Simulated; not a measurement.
# B3N6LiSr4, PBE: a self-consistent calculation at fixed positions

Program: an electronic-structure code (development build), plane waves with its own PAW datasets. The cell is strained, with displaced atoms. It was generated, and needn't be a real material.

## Input

Lengths are in Å, energies in eV and positions fractional. Keys for the starting density, mixing and convergence are left out.

```yaml
crystal:
  lattice:
    - [-3.751472, 3.882222, 3.768973]
    - [3.738111, -3.805843, 3.679233]
    - [3.833746, 3.888117, -3.692594]
  atoms:
    - { symbol: B, position: [0.003547, 0.498066, 0.498018] }
    - { symbol: B, position: [0.488815, 0.011297, 0.505582] }
    - { symbol: B, position: [0.505013, 0.504298, 0.010674] }
    - { symbol: "N", position: [0.989866, 0.302424, 0.287495] }
    - { symbol: "N", position: [0.318162, 0.00938, 0.326678] }
    - { symbol: "N", position: [0.998065, 0.690798, 0.679628] }
    - { symbol: "N", position: [0.702337, 0.004066, 0.704869] }
    - { symbol: "N", position: [0.301872, 0.293194, 0.989507] }
    - { symbol: "N", position: [0.683919, 0.670086, 0.994576] }
    - { symbol: Li, position: [0.988787, 0.992463, 0.996175] }
    - { symbol: Sr, position: [0.499207, 0.507492, 0.510566] }
    - { symbol: Sr, position: [0.490371, 0.98024, 0.984183] }
    - { symbol: Sr, position: [0.993825, 0.004326, 0.495561] }
    - { symbol: Sr, position: [0.023245, 0.522207, 0.0349] }
kpoints:
  mp_grid: { grid: [4, 4, 4], shift: [0.0, 0.0, 0.0] }
magnetization:
  spin_polarized: false
scf:
  occupations: { method: fermi_dirac }
  lower_state_search: "off"
hamiltonian:
  pseudopotentials: { kind: paw }
  xc: pbe
total_charge: -1
basis:
  ecutwfc: 420
```

## Result

- Free energy: -17157.0967 eV per cell, -1225.5069 eV per atom (its zero depends on the PAW datasets)
- Energy extrapolated to zero smearing: -17157.0253 eV per cell
- Valence electrons: 83
- k-points at the start of the run: 36
- Spin: not polarised

Electrons near each atom are the smooth valence density's integral over a sphere (radii in Å: B 1.15, N 1.02, Li 1.40, Sr 1.40). The spheres may overlap, only waves up to 11 Å⁻¹ are summed, and the values aren't ionic charges.

| Atom | Electrons |
|---|---|
| B 1 | 3.66 |
| B 2 | 3.64 |
| B 3 | 4.02 |
| N 4 | 4.92 |
| N 5 | 5.07 |
| N 6 | 4.94 |
| N 7 | 4.79 |
| N 8 | 4.91 |
| N 9 | 5.07 |
| Li 10 | 2.82 |
| Sr 11 | 8.11 |
| Sr 12 | 8.11 |
| Sr 13 | 8.11 |
| Sr 14 | 8.13 |

Long-wave Fourier components of the smooth valence density, as its integral over the cell times exp(-iG·r), in electrons:

| h k l | d, Å | Re | Im |
|---|---|---|---|
| 0 0 1 | 5.481 | 2.78 | -0.10 |
| 1 0 0 | 5.431 | 2.74 | -0.85 |
| 1 -1 0 | 5.364 | 2.92 | 0.65 |
| 0 1 -1 | 5.322 | 2.53 | -1.06 |
| 1 0 -1 | 5.319 | 2.59 | 2.17 |
| 0 1 0 | 5.299 | 2.77 | 1.20 |
| 1 -1 1 | 3.884 | -6.15 | 2.31 |
| 1 -1 -1 | 3.785 | -6.02 | -0.68 |
| 1 1 -1 | 3.724 | -5.70 | -0.98 |
| 1 0 1 | 3.177 | -9.92 | -2.46 |
| 0 1 -2 | 3.138 | -9.84 | -3.22 |
| 2 -1 0 | 3.136 | -10.4 | 1.99 |
| 0 1 1 | 3.123 | -10.3 | 1.88 |
| 1 0 -2 | 3.111 | -10.7 | 1.78 |

This state isn't known to be the ground state.
